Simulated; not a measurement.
# Ga3Cu9, PBE: a self-consistent calculation at fixed positions

Program: an electronic-structure code (development build), plane waves with its own PAW datasets. The cell is a slab in vacuum. It was generated, and needn't be a real material.

## Input

Lengths are in Å, energies in eV and positions fractional. Keys for the starting density, mixing and convergence are left out.

```yaml
crystal:
  lattice:
    - [8.852638, 0.0, 0.0]
    - [0.011232, -3.930825, 0.0]
    - [0.0, 0.0, 21.26747697]
  atoms:
    - { symbol: Ga, position: [0.895033, 0.010025, 0.39967129] }
    - { symbol: Ga, position: [0.507755, 0.042183, 0.47919953] }
    - { symbol: Ga, position: [0.09565, 0.0466, 0.56118285] }
    - { symbol: Cu, position: [0.207923, 0.017208, 0.43975512] }
    - { symbol: Cu, position: [0.806407, 0.053316, 0.52019765] }
    - { symbol: Cu, position: [0.411309, 0.061538, 0.60032871] }
    - { symbol: Cu, position: [0.697095, 0.511338, 0.43375339] }
    - { symbol: Cu, position: [0.291118, 0.508197, 0.51831955] }
    - { symbol: Cu, position: [0.898761, 0.597231, 0.59711003] }
    - { symbol: Cu, position: [0.398087, 0.467183, 0.4005863] }
    - { symbol: Cu, position: [0.978168, 0.528634, 0.47729272] }
    - { symbol: Cu, position: [0.597553, 0.524494, 0.55589733] }
kpoints:
  mp_grid: { grid: [2, 5, 1], shift: [0.0, 0.5, 0.0] }
magnetization:
  spin_polarized: false
scf:
  occupations: { method: fermi_dirac, width: 0.0383 }
  lower_state_search: "off"
hamiltonian:
  pseudopotentials: { kind: paw }
  xc: pbe
efield:
  axis: 3
  dipole_correction: true
  amplitude: 0.078
basis:
  ecutwfc: 420
```

## Result

- Free energy: -70968.9956 eV per cell, -5914.0830 eV per atom (its zero depends on the PAW datasets)
- Energy extrapolated to zero smearing: -70968.9770 eV per cell
- Valence electrons: 210
- k-points at the start of the run: 6
- Spin: not polarised

Electrons near each atom are the smooth valence density's integral over a sphere (radii in Å: Ga 1.40, Cu 1.40). The spheres may overlap, only waves up to 11 Å⁻¹ are summed, and the values aren't ionic charges.

| Atom | Electrons |
|---|---|
| Ga 1 | 11.76 |
| Ga 2 | 11.90 |
| Ga 3 | 11.79 |
| Cu 4 | 18.23 |
| Cu 5 | 18.39 |
| Cu 6 | 18.10 |
| Cu 7 | 18.27 |
| Cu 8 | 18.30 |
| Cu 9 | 18.18 |
| Cu 10 | 18.20 |
| Cu 11 | 18.38 |
| Cu 12 | 18.26 |

Long-wave Fourier components of the smooth valence density, as its integral over the cell times exp(-iG·r), in electrons:

| h k l | d, Å | Re | Im |
|---|---|---|---|
| 0 0 1 | 21.267 | -190 | 0.20 |
| 0 0 2 | 10.634 | 137 | -0.21 |
| 1 0 0 | 8.853 | -4.26 | 3.60 |
| 1 0 1 | 8.173 | 0.06 | -2.94 |
| 1 0 -1 | 8.173 | 5.51 | -4.38 |
| 0 0 3 | 7.089 | -68.7 | -0.11 |
| 1 0 2 | 6.803 | 5.99 | 2.95 |
| 1 0 -2 | 6.803 | -3.86 | 4.52 |
| 1 0 3 | 5.534 | -12.0 | -3.84 |
| 1 0 -3 | 5.534 | 0.31 | -3.27 |
| 0 0 4 | 5.317 | 7.33 | 0.70 |
| 1 0 4 | 4.558 | 15.8 | 5.41 |
| 1 0 -4 | 4.558 | 3.55 | 0.17 |
| 2 0 0 | 4.426 | 1.24 | 35.2 |

This state isn't known to be the ground state.
